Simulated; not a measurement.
# Hf4RhS7, a composed functional: a self-consistent calculation at fixed positions

Program: an electronic-structure code (development build), plane waves with its own PAW datasets. The cell is a known structure type with other elements put in, at an estimated volume. It was generated, and needn't be a real material.

## Input

Lengths are in Å, energies in eV and positions fractional. Keys for the starting density, mixing and convergence are left out.

```yaml
crystal:
  lattice:
    - [0.0, 3.77106, 0.0]
    - [6.064247, -1.88553, 0.0]
    - [2.79015, 0.0, -10.882692]
  atoms:
    - { symbol: Hf, position: [0.12117, 0.24234, 0.07517] }
    - { symbol: Hf, position: [0.87883, 0.75766, 0.92483] }
    - { symbol: Hf, position: [0.32044, 0.64088, 0.33851] }
    - { symbol: Hf, position: [0.67956, 0.35912, 0.66149] }
    - { symbol: Rh, position: [0.0, 0.0, 0.5] }
    - { symbol: S, position: [0.9703, 0.9406, 0.3067] }
    - { symbol: S, position: [0.0297, 0.0594, 0.6933] }
    - { symbol: S, position: [0.2552, 0.5104, 0.8564] }
    - { symbol: S, position: [0.7448, 0.4896, 0.1436] }
    - { symbol: S, position: [0.3536, 0.7072, 0.5475] }
    - { symbol: S, position: [0.6464, 0.2928, 0.4525] }
    - { symbol: S, position: [0.5, 0.0, 0.0] }
kpoints:
  mp_grid: { grid: [5, 3, 2], shift: [0.0, 0.5, 0.0] }
magnetization:
  spin_polarized: false
scf:
  occupations: { method: fermi_dirac }
  lower_state_search: "off"
hamiltonian:
  pseudopotentials: { kind: paw }
  xc: { exchange: slater, correlation: pbe }
total_charge: 1
basis:
  ecutwfc: 420
```

## Result

- Free energy: -73795.2559 eV per cell, -6149.6047 eV per atom (its zero depends on the PAW datasets)
- Energy extrapolated to zero smearing: -73795.1204 eV per cell
- Valence electrons: 162
- k-points at the start of the run: 16
- Spin: not polarised

Electrons near each atom are the smooth valence density's integral over a sphere (radii in Å: Hf 1.40, Rh 1.40, S 1.32). The spheres may overlap, only waves up to 11 Å⁻¹ are summed, and the values aren't ionic charges.

| Atom | Electrons |
|---|---|
| Hf 1 | 23.79 |
| Hf 2 | 23.79 |
| Hf 3 | 23.73 |
| Hf 4 | 23.73 |
| Rh 5 | 16.32 |
| S 6 | 5.40 |
| S 7 | 5.40 |
| S 8 | 5.25 |
| S 9 | 5.25 |
| S 10 | 5.28 |
| S 11 | 5.28 |
| S 12 | 5.28 |

Long-wave Fourier components of the smooth valence density, as its integral over the cell times exp(-iG·r), in electrons:

| h k l | d, Å | Re | Im |
|---|---|---|---|
| 0 0 1 | 10.883 | -0.30 | 0.00 |
| 0 1 0 | 5.874 | -10.2 | 0.00 |
| 0 1 1 | 5.807 | 9.78 | 0.00 |
| 0 0 2 | 5.441 | 24.3 | 0.00 |
| 0 1 -1 | 4.704 | -8.08 | 0.00 |
| 0 1 2 | 4.602 | -37.0 | 0.00 |
| 0 0 3 | 3.628 | 31.0 | 0.00 |
| 1 0 0 | 3.591 | 22.4 | 0.00 |
| 1 -1 0 | 3.591 | 22.4 | 0.00 |
| 0 1 -2 | 3.574 | 78.2 | 0.00 |
| 0 1 3 | 3.499 | -60.4 | 0.00 |
| 1 0 1 | 3.490 | -13.8 | 0.00 |
| 1 -1 -1 | 3.490 | -13.8 | 0.00 |
| 1 0 -1 | 3.335 | 51.3 | 0.00 |

This state isn't known to be the ground state.
